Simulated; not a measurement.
# P3Ag3Ca2I, r2SCAN: a self-consistent calculation at fixed positions

Program: an electronic-structure code (development build), plane waves with its own PAW datasets. The cell is a crystal's, with a point defect. It was generated, and needn't be a real material.

## Input

Lengths are in Å, energies in eV and positions fractional. Keys for the starting density, mixing and convergence are left out.

```yaml
crystal:
  lattice:
    - [7.328449, -0.067191, 0.014101]
    - [-3.722414, 6.428942, 0.034942]
    - [0.008355, 0.028729, 4.401823]
  atoms:
    - { symbol: P, position: [0.330039, 0.668831, 0.996798] }
    - { symbol: P, position: [0.661152, 0.329634, 0.999841] }
    - { symbol: Ag, position: [0.255181, 0.001526, 0.998582] }
    - { symbol: Ag, position: [0.748778, 0.753762, 0.995384] }
    - { symbol: Ag, position: [0.996052, 0.247631, 0.987274] }
    - { symbol: Ca, position: [0.597921, 0.020974, 0.511985] }
    - { symbol: I, position: [0.431591, 0.41364, 0.487673] }
    - { symbol: Ca, position: [0.026741, 0.6035, 0.495936] }
    - { symbol: P, position: [0.001946, 0.998694, 0.49106] }
kpoints:
  mp_grid: { grid: [3, 3, 4], shift: [0.0, 0.5, 0.0] }
magnetization:
  spin_polarized: false
scf:
  occupations: { method: fermi_dirac, width: 0.1147 }
  lower_state_search: "off"
hamiltonian:
  pseudopotentials: { kind: paw }
  xc: r2scan
basis:
  ecutwfc: 500
```

## Result

- Free energy: -36262.2367 eV per cell, -4029.1374 eV per atom (its zero depends on the PAW datasets)
- Energy extrapolated to zero smearing: -36262.0844 eV per cell
- Valence electrons: 109
- k-points at the start of the run: 19
- Spin: not polarised

Electrons near each atom are the smooth valence density's integral over a sphere (radii in Å: P 1.39, Ag 1.40, Ca 1.40, I 1.40). The spheres may overlap, only waves up to 11 Å⁻¹ are summed, and the values aren't ionic charges.

| Atom | Electrons |
|---|---|
| P 1 | 4.29 |
| P 2 | 4.29 |
| Ag 3 | 17.99 |
| Ag 4 | 17.94 |
| Ag 5 | 17.96 |
| Ca 6 | 8.37 |
| I 7 | 14.99 |
| Ca 8 | 8.37 |
| P 9 | 4.27 |

Long-wave Fourier components of the smooth valence density, as its integral over the cell times exp(-iG·r), in electrons:

| h k l | d, Å | Re | Im |
|---|---|---|---|
| 1 -1 0 | 6.409 | 16.4 | -1.26 |
| 0 1 0 | 6.394 | 6.90 | -3.78 |
| 1 0 0 | 6.308 | 4.36 | -2.47 |
| 0 0 1 | 4.402 | 22.4 | 1.08 |
| 1 -2 0 | 3.714 | -18.7 | -13.4 |
| 2 -1 0 | 3.664 | -22.0 | 18.2 |
| 1 1 0 | 3.656 | -9.14 | -9.37 |
| 0 1 1 | 3.648 | 18.9 | 4.21 |
| 1 -1 -1 | 3.633 | 9.81 | 2.66 |
| 1 0 1 | 3.627 | 17.0 | 3.76 |
| 1 -1 1 | 3.623 | 6.87 | 0.76 |
| 0 1 -1 | 3.603 | 18.1 | 1.45 |
| 1 0 -1 | 3.593 | 18.9 | 1.32 |
| 2 -2 0 | 3.204 | 3.90 | -1.41 |

This state isn't known to be the ground state.
